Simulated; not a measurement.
# Mg2Fe4O8, PBE: a self-consistent calculation at fixed positions

Program: an electronic-structure code (development build), plane waves with its own PAW datasets. The cell is strained, with displaced atoms. It was generated, and needn't be a real material.

## Input

Lengths are in Å, energies in eV and positions fractional. Keys for the starting density, mixing and convergence are left out.

```yaml
crystal:
  lattice:
    - [-0.027143, 4.35917, 4.364366]
    - [4.123286, 0.067039, 4.270185]
    - [4.15962, 4.301322, 0.030705]
  atoms:
    - { symbol: Mg, position: [0.005152, 0.017709, 0.980245] }
    - { symbol: Mg, position: [0.293318, 0.248284, 0.209385] }
    - { symbol: Fe, position: [0.614906, 0.617699, 0.605201] }
    - { symbol: Fe, position: [0.146792, 0.624375, 0.624585] }
    - { symbol: Fe, position: [0.581237, 0.683038, 0.150066] }
    - { symbol: Fe, position: [0.658548, 0.13343, 0.585384] }
    - { symbol: O, position: [0.390992, 0.348384, 0.417181] }
    - { symbol: O, position: [0.356536, 0.905301, 0.886383] }
    - { symbol: O, position: [0.388936, 0.363871, 0.854692] }
    - { symbol: O, position: [0.858381, 0.421512, 0.865645] }
    - { symbol: O, position: [0.888337, 0.390738, 0.325819] }
    - { symbol: O, position: [0.841816, 0.89083, 0.892026] }
    - { symbol: O, position: [0.354025, 0.829074, 0.424921] }
    - { symbol: O, position: [0.852277, 0.860197, 0.410702] }
kpoints:
  mp_grid: { grid: [4, 4, 4], shift: [0.0, 0.0, 0.0] }
magnetization:
  spin_polarized: false
scf:
  occupations: { method: fermi_dirac }
  lower_state_search: "off"
hamiltonian:
  pseudopotentials: { kind: paw }
  xc: pbe
basis:
  ecutwfc: 420
```

## Result

- Free energy: -26306.1414 eV per cell, -1879.0101 eV per atom (its zero depends on the PAW datasets)
- Energy extrapolated to zero smearing: -26305.8414 eV per cell
- Valence electrons: 132
- k-points at the start of the run: 36
- Spin: not polarised

Electrons near each atom are the smooth valence density's integral over a sphere (radii in Å: Mg 1.40, Fe 1.40, O 0.95). The spheres may overlap, only waves up to 11 Å⁻¹ are summed, and the values aren't ionic charges.

| Atom | Electrons |
|---|---|
| Mg 1 | 10.24 |
| Mg 2 | 9.98 |
| Fe 3 | 15.78 |
| Fe 4 | 16.17 |
| Fe 5 | 16.03 |
| Fe 6 | 16.06 |
| O 7 | 5.63 |
| O 8 | 5.61 |
| O 9 | 5.71 |
| O 10 | 5.57 |
| O 11 | 5.56 |
| O 12 | 5.62 |
| O 13 | 5.82 |
| O 14 | 5.61 |

Long-wave Fourier components of the smooth valence density, as its integral over the cell times exp(-iG·r), in electrons:

| h k l | d, Å | Re | Im |
|---|---|---|---|
| 1 0 0 | 4.974 | -16.6 | 9.24 |
| 1 1 1 | 4.932 | -20.0 | -8.16 |
| 0 0 1 | 4.888 | -15.1 | 9.50 |
| 0 1 0 | 4.832 | -8.84 | 12.7 |
| 1 1 0 | 4.300 | 3.42 | 0.90 |
| 1 0 1 | 4.295 | 5.83 | 0.50 |
| 0 1 1 | 4.155 | 7.49 | -3.92 |
| 2 1 1 | 3.084 | 14.8 | -2.84 |
| 1 0 -1 | 3.011 | 13.2 | -9.15 |
| 0 1 -1 | 2.996 | 14.9 | -1.09 |
| 1 1 2 | 2.990 | 15.2 | 6.22 |
| 1 -1 0 | 2.983 | 12.1 | 6.15 |
| 1 2 1 | 2.966 | 12.8 | -10.6 |
| 2 1 0 | 2.616 | 16.7 | 18.2 |

This state isn't known to be the ground state.
